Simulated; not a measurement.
# Se2ZrW2O6, PBE: a self-consistent calculation at fixed positions

Program: an electronic-structure code (development build), plane waves with its own PAW datasets. The cell is disordered. It was generated, and needn't be a real material.

## Input

Lengths are in Å, energies in eV and positions fractional. Keys for the starting density, mixing and convergence are left out.

```yaml
crystal:
  lattice:
    - [6.642562, -0.26438, 1.066877]
    - [-1.770168, 5.807364, 0.348089]
    - [0.676102, 0.052892, 5.060949]
  atoms:
    - { symbol: Se, position: [0.070955, 0.808774, 0.706094] }
    - { symbol: Se, position: [0.241805, 0.932261, 0.115933] }
    - { symbol: Zr, position: [0.352385, 0.418561, 0.666507] }
    - { symbol: W, position: [0.927467, 0.443167, 0.192538] }
    - { symbol: W, position: [0.648415, 0.890115, 0.190833] }
    - { symbol: O, position: [0.667351, 0.820411, 0.686552] }
    - { symbol: O, position: [0.411089, 0.323629, 0.148181] }
    - { symbol: O, position: [0.896454, 0.176325, 0.740873] }
    - { symbol: O, position: [0.549864, 0.081531, 0.663606] }
    - { symbol: O, position: [0.954263, 0.011171, 0.423693] }
    - { symbol: O, position: [0.679157, 0.331725, 0.863858] }
kpoints:
  mp_grid: { grid: [3, 3, 4], shift: [0.0, 0.0, 0.5] }
magnetization:
  spin_polarized: false
scf:
  occupations: { method: fermi_dirac }
  lower_state_search: "off"
hamiltonian:
  pseudopotentials: { kind: paw }
  xc: pbe
basis:
  ecutwfc: 420
```

## Result

- Free energy: -39268.8410 eV per cell, -3569.8946 eV per atom (its zero depends on the PAW datasets)
- Energy extrapolated to zero smearing: -39268.6497 eV per cell
- Valence electrons: 108
- k-points at the start of the run: 18
- Spin: not polarised

Electrons near each atom are the smooth valence density's integral over a sphere (radii in Å: Se 1.40, Zr 1.40, W 1.40, O 0.95). The spheres may overlap, only waves up to 11 Å⁻¹ are summed, and the values aren't ionic charges.

| Atom | Electrons |
|---|---|
| Se 1 | 14.69 |
| Se 2 | 14.72 |
| Zr 3 | 9.46 |
| W 4 | 11.68 |
| W 5 | 11.62 |
| O 6 | 5.33 |
| O 7 | 5.36 |
| O 8 | 5.30 |
| O 9 | 5.31 |
| O 10 | 5.35 |
| O 11 | 5.26 |

Long-wave Fourier components of the smooth valence density, as its integral over the cell times exp(-iG·r), in electrons:

| h k l | d, Å | Re | Im |
|---|---|---|---|
| 1 0 0 | 6.069 | 5.91 | -0.14 |
| 0 1 0 | 5.721 | 17.7 | 4.92 |
| 1 -1 0 | 5.114 | -4.77 | -9.80 |
| 0 0 1 | 4.849 | 6.53 | 3.86 |
| 1 0 1 | 4.543 | -4.00 | -2.18 |
| 0 1 1 | 3.963 | -0.96 | -3.82 |
| 1 -1 1 | 3.808 | -8.15 | -5.13 |
| 1 1 0 | 3.600 | 6.13 | 6.80 |
| 0 1 -1 | 3.482 | -0.33 | -0.60 |
| 1 1 1 | 3.351 | -21.3 | 2.42 |
| 1 0 -1 | 3.317 | -2.59 | -4.98 |
| 1 -1 -1 | 3.287 | -13.0 | -14.4 |
| 2 -1 0 | 3.159 | -30.0 | -15.3 |
| 2 0 0 | 3.035 | 2.20 | -4.36 |

This state isn't known to be the ground state.
